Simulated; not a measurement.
# Ho3In3Ag3, PBE: a self-consistent calculation at fixed positions

Program: an electronic-structure code (development build), plane waves with its own PAW datasets. The cell is a known structure type with other elements put in, then strained and with its atoms displaced. It was generated, and needn't be a real material.

## Input

Lengths are in Å, energies in eV and positions fractional. Keys for the starting density, mixing and convergence are left out.

```yaml
crystal:
  lattice:
    - [3.799988, 6.520233, 0.024554]
    - [-3.913717, 6.585895, -0.05746]
    - [0.041386, -0.009587, 3.790071]
  atoms:
    - { symbol: Ho, position: [0.610621, 0.437816, 0.464327] }
    - { symbol: Ho, position: [0.416555, 0.014042, 0.52689] }
    - { symbol: Ho, position: [0.011177, 0.550768, 0.518034] }
    - { symbol: In, position: [0.257953, 0.762282, 0.000758] }
    - { symbol: In, position: [0.797442, 0.98602, 0.996661] }
    - { symbol: In, position: [0.018208, 0.232267, 0.001449] }
    - { symbol: Ag, position: [0.35536, 0.330122, 0.928716] }
    - { symbol: Ag, position: [0.695797, 0.69634, 0.969166] }
    - { symbol: Ag, position: [0.042121, 0.953772, 0.529411] }
kpoints:
  mp_grid: { grid: [3, 3, 5], shift: [0.0, 0.5, 0.0] }
magnetization:
  spin_polarized: false
scf:
  occupations: { method: fermi_dirac }
  lower_state_search: "off"
hamiltonian:
  pseudopotentials: { kind: paw }
  xc: pbe
basis:
  ecutwfc: 420
```

## Result

- Free energy: -73517.3438 eV per cell, -8168.5938 eV per atom (its zero depends on the PAW datasets)
- Energy extrapolated to zero smearing: -73516.3049 eV per cell
- Valence electrons: 159
- k-points at the start of the run: 23
- Spin: not polarised

Electrons near each atom are the smooth valence density's integral over a sphere (radii in Å: Ho 1.40, In 1.40, Ag 1.40). The spheres may overlap, only waves up to 11 Å⁻¹ are summed, and the values aren't ionic charges.

| Atom | Electrons |
|---|---|
| Ho 1 | 18.96 |
| Ho 2 | 19.04 |
| Ho 3 | 19.07 |
| In 4 | 11.79 |
| In 5 | 11.71 |
| In 6 | 11.67 |
| Ag 7 | 18.23 |
| Ag 8 | 18.31 |
| Ag 9 | 18.59 |

Long-wave Fourier components of the smooth valence density, as its integral over the cell times exp(-iG·r), in electrons:

| h k l | d, Å | Re | Im |
|---|---|---|---|
| 0 1 0 | 6.696 | -0.50 | 4.25 |
| 1 0 0 | 6.597 | 2.44 | -2.36 |
| 1 1 0 | 6.552 | -5.87 | -2.64 |
| 1 -1 0 | 3.856 | 17.2 | -19.6 |
| 1 2 0 | 3.829 | 16.3 | -4.46 |
| 0 0 1 | 3.789 | -5.80 | 12.8 |
| 2 1 0 | 3.773 | 16.5 | 4.49 |
| 0 2 0 | 3.348 | 21.7 | 10.4 |
| 0 1 -1 | 3.328 | -1.14 | -1.83 |
| 1 0 1 | 3.309 | 0.30 | 4.09 |
| 2 0 0 | 3.299 | 14.9 | -2.32 |
| 1 1 -1 | 3.287 | -1.13 | 14.7 |
| 2 2 0 | 3.276 | 30.5 | -1.89 |
| 1 1 1 | 3.274 | -10.3 | -2.55 |

This state isn't known to be the ground state.
